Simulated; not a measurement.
# Hf4Ce4Ir4, PBE: a self-consistent calculation at fixed positions

Program: an electronic-structure code (development build), plane waves with its own PAW datasets. The cell is a known structure type with other elements put in, then strained and with its atoms displaced. It was generated, and needn't be a real material.

## Input

Lengths are in Å, energies in eV and positions fractional. Keys for the starting density, mixing and convergence are left out.

```yaml
crystal:
  lattice:
    - [7.083829, 0.031747, -0.085454]
    - [0.01872, 4.450287, -0.014256]
    - [-0.098396, -0.027838, 8.551365]
  atoms:
    - { symbol: Hf, position: [0.034925, 0.251281, 0.179984] }
    - { symbol: Hf, position: [0.48431, 0.780294, 0.683635] }
    - { symbol: Hf, position: [0.539789, 0.257666, 0.299055] }
    - { symbol: Hf, position: [0.962785, 0.747695, 0.816156] }
    - { symbol: Ce, position: [0.767773, 0.24024, 0.637132] }
    - { symbol: Ce, position: [0.749588, 0.746606, 0.11974] }
    - { symbol: Ce, position: [0.265431, 0.233752, 0.863134] }
    - { symbol: Ce, position: [0.226677, 0.754847, 0.366112] }
    - { symbol: Ir, position: [0.138396, 0.264723, 0.571983] }
    - { symbol: Ir, position: [0.341439, 0.753435, 0.040512] }
    - { symbol: Ir, position: [0.624738, 0.249424, 0.930684] }
    - { symbol: Ir, position: [0.857782, 0.746552, 0.439621] }
kpoints:
  mp_grid: { grid: [3, 4, 2], shift: [0.0, 0.0, 0.5] }
magnetization:
  spin_polarized: false
scf:
  occupations: { method: fermi_dirac }
  lower_state_search: "off"
hamiltonian:
  pseudopotentials: { kind: paw }
  xc: pbe
basis:
  ecutwfc: 420
```

## Result

- Free energy: -136927.7741 eV per cell, -11410.6478 eV per atom (its zero depends on the PAW datasets)
- Energy extrapolated to zero smearing: -136927.4520 eV per cell
- Valence electrons: 220
- k-points at the start of the run: 12
- Spin: not polarised

Electrons near each atom are the smooth valence density's integral over a sphere (radii in Å: Hf 1.40, Ce 1.40, Ir 1.40). The spheres may overlap, only waves up to 11 Å⁻¹ are summed, and the values aren't ionic charges.

| Atom | Electrons |
|---|---|
| Hf 1 | 23.88 |
| Hf 2 | 23.86 |
| Hf 3 | 23.78 |
| Hf 4 | 23.90 |
| Ce 5 | 9.79 |
| Ce 6 | 9.69 |
| Ce 7 | 9.89 |
| Ce 8 | 9.66 |
| Ir 9 | 15.96 |
| Ir 10 | 15.92 |
| Ir 11 | 16.01 |
| Ir 12 | 15.91 |

Long-wave Fourier components of the smooth valence density, as its integral over the cell times exp(-iG·r), in electrons:

| h k l | d, Å | Re | Im |
|---|---|---|---|
| 0 0 1 | 8.549 | 4.40 | 4.00 |
| 1 0 0 | 7.082 | 1.55 | 2.18 |
| 1 0 -1 | 5.518 | -0.90 | -0.97 |
| 1 0 1 | 5.392 | -2.28 | -5.00 |
| 0 1 0 | 4.450 | 2.67 | -0.28 |
| 0 0 2 | 4.275 | -23.8 | -1.76 |
| 0 1 -1 | 3.958 | 35.8 | -6.22 |
| 0 1 1 | 3.937 | -35.7 | 3.06 |
| 1 1 0 | 3.783 | -6.44 | 1.61 |
| 1 -1 0 | 3.753 | -2.16 | -3.13 |
| 1 0 -2 | 3.698 | 13.6 | -2.38 |
| 1 0 2 | 3.622 | -8.71 | -5.85 |
| 2 0 0 | 3.541 | 37.5 | -5.33 |
| 1 1 -1 | 3.482 | 10.9 | 9.26 |

This state isn't known to be the ground state.
